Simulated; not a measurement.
# Na3OCN, PBE: a self-consistent calculation at fixed positions

Program: an electronic-structure code (development build), plane waves with its own PAW datasets. The system is an isolated atom, molecule or cluster in a periodic box.

## Input

Lengths are in Å, energies in eV and positions fractional. Keys for the starting density, mixing and convergence are left out.

```yaml
crystal:
  lattice:
    - [15.542021, 0.0, 0.0]
    - [0.0, 15.154252, 0.0]
    - [0.0, 0.0, 14.863405]
  atoms:
    - { symbol: Na, position: [0.466525601, 0.605732399, 0.598017363] }
    - { symbol: O, position: [0.485108749, 0.474737904, 0.511592143] }
    - { symbol: C, position: [0.54693529, 0.44899915, 0.496412188] }
    - { symbol: Na, position: [0.386444765, 0.394267601, 0.597969986] }
    - { symbol: Na, position: [0.384430747, 0.515171894, 0.401982637] }
    - { symbol: "N", position: [0.615569253, 0.4220063, 0.479417775] }
kpoints:
  mp_grid: { grid: [1, 1, 1], shift: [0.0, 0.0, 0.0] }
magnetization:
  spin_polarized: false
scf:
  occupations: { method: gaussian, width: 0.1852 }
  lower_state_search: "off"
hamiltonian:
  pseudopotentials: { kind: paw }
  xc: pbe
basis:
  ecutwfc: 420
```

## Result

- Free energy: -5657.6404 eV per cell, -942.9401 eV per atom (its zero depends on the PAW datasets)
- Energy extrapolated to zero smearing: -5657.6403 eV per cell
- Valence electrons: 42
- k-points at the start of the run: 1
- Spin: not polarised

Electrons near each atom are the smooth valence density's integral over a sphere (radii in Å: Na 1.40, O 0.95, C 1.06, N 1.02). The spheres may overlap, only waves up to 11 Å⁻¹ are summed, and the values aren't ionic charges.

| Atom | Electrons |
|---|---|
| Na 1 | 8.19 |
| O 2 | 6.35 |
| C 3 | 6.52 |
| Na 4 | 8.20 |
| Na 5 | 8.20 |
| N 6 | 5.32 |

Long-wave Fourier components of the smooth valence density, as its integral over the cell times exp(-iG·r), in electrons:

| h k l | d, Å | Re | Im |
|---|---|---|---|
| 1 0 0 | 15.542 | -35.0 | -9.22 |
| 0 1 0 | 15.154 | -36.7 | -3.81 |
| 0 0 1 | 14.863 | -36.4 | 4.69 |
| 1 1 0 | 10.850 | 30.9 | 10.1 |
| 1 -1 0 | 10.850 | 30.4 | 5.86 |
| 1 0 1 | 10.742 | 32.2 | 2.05 |
| 1 0 -1 | 10.742 | 29.0 | 11.4 |
| 0 1 1 | 10.611 | 32.1 | 1.17 |
| 0 1 -1 | 10.611 | 31.8 | 6.57 |
| 1 1 1 | 8.764 | -27.6 | -7.03 |
| 1 1 -1 | 8.764 | -27.2 | -9.37 |
| 1 -1 1 | 8.764 | -27.5 | 1.31 |
| 1 -1 -1 | 8.764 | -25.1 | -8.23 |
| 2 0 0 | 7.771 | 18.6 | 13.9 |

This state isn't known to be the ground state.
